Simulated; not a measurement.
# Hg4F8C, PBE: a self-consistent calculation at fixed positions

Program: an electronic-structure code (development build), plane waves with its own PAW datasets. The cell is a crystal's, with a point defect. It was generated, and needn't be a real material.

## Input

Lengths are in Å, energies in eV and positions fractional. Keys for the starting density, mixing and convergence are left out.

```yaml
crystal:
  lattice:
    - [-5.591409, -0.101303, -0.198295]
    - [0.198295, 0.071909, 5.511412]
    - [2.996155, 5.737179, 2.926763]
  atoms:
    - { symbol: Hg, position: [0.99879, 0.003815, 0.016191] }
    - { symbol: Hg, position: [0.490481, 0.50901, 0.013392] }
    - { symbol: Hg, position: [0.752248, 0.764792, 0.484971] }
    - { symbol: Hg, position: [0.242446, 0.2359, 0.488077] }
    - { symbol: F, position: [0.878273, 0.139822, 0.233032] }
    - { symbol: F, position: [0.407433, 0.595078, 0.278802] }
    - { symbol: F, position: [0.639833, 0.862074, 0.75251] }
    - { symbol: F, position: [0.150493, 0.371495, 0.769397] }
    - { symbol: F, position: [0.616105, 0.358294, 0.749949] }
    - { symbol: F, position: [0.136178, 0.843529, 0.762114] }
    - { symbol: F, position: [0.859811, 0.636572, 0.251024] }
    - { symbol: F, position: [0.382266, 0.140472, 0.262866] }
    - { symbol: C, position: [0.490869, 0.008244, 0.946204] }
kpoints:
  mp_grid: { grid: [4, 4, 3], shift: [0.0, 0.5, 0.5] }
magnetization:
  spin_polarized: true
scf:
  occupations: { method: cold, width: 0.0247 }
hamiltonian:
  pseudopotentials: { kind: paw }
  xc: pbe
total_charge: 1
basis:
  ecutwfc: 420
```

## Result

- Free energy: -61966.8947 eV per cell, -4766.6842 eV per atom (its zero depends on the PAW datasets)
- Energy extrapolated to zero smearing: -61966.8947 eV per cell
- Valence electrons: 139
- k-points at the start of the run: 24
- Spin: collinear
- Total spin moment of the cell: about 1.0 μB

Electrons near each atom are the smooth valence density's integral over a sphere (radii in Å: Hg 1.40, F 0.96, C 1.06). The spheres may overlap, only waves up to 11 Å⁻¹ are summed, and the values aren't ionic charges. The spin moments are the program's own, from other spheres that don't overlap.

| Atom | Electrons | Spin moment, μB |
|---|---|---|
| Hg 1 | 18.25 | 0.01 |
| Hg 2 | 18.36 | 0.01 |
| Hg 3 | 18.24 | 0.01 |
| Hg 4 | 18.29 | 0.02 |
| F 5 | 6.65 | 0.02 |
| F 6 | 6.64 | 0.01 |
| F 7 | 6.60 | 0.04 |
| F 8 | 6.60 | 0.01 |
| F 9 | 6.59 | 0.02 |
| F 10 | 6.62 | 0.03 |
| F 11 | 6.63 | 0.01 |
| F 12 | 6.65 | 0.01 |
| C 13 | 2.89 | 0.55 |

Long-wave Fourier components of the smooth valence density, as its integral over the cell times exp(-iG·r), in electrons:

| h k l | d, Å | Re | Im |
|---|---|---|---|
| 0 0 1 | 5.647 | 3.33 | -4.90 |
| 1 0 -1 | 5.072 | -4.02 | 0.51 |
| 0 1 1 | 4.992 | -0.92 | 0.55 |
| 1 0 0 | 4.934 | -4.36 | -0.29 |
| 0 1 0 | 4.899 | 3.90 | -0.44 |
| 1 -1 -1 | 4.062 | -2.88 | 11.1 |
| 1 1 0 | 3.785 | -2.44 | 1.92 |
| 1 -1 -2 | 3.367 | 48.3 | 3.92 |
| 1 -1 0 | 3.233 | 53.6 | 1.92 |
| 1 0 -2 | 3.172 | -2.52 | 1.73 |
| 1 1 -1 | 3.154 | 51.6 | 1.13 |
| 0 1 2 | 3.142 | 3.74 | -0.05 |
| 1 1 1 | 3.134 | 46.4 | -0.71 |
| 0 1 -1 | 3.072 | 1.89 | -1.11 |

This state isn't known to be the ground state.
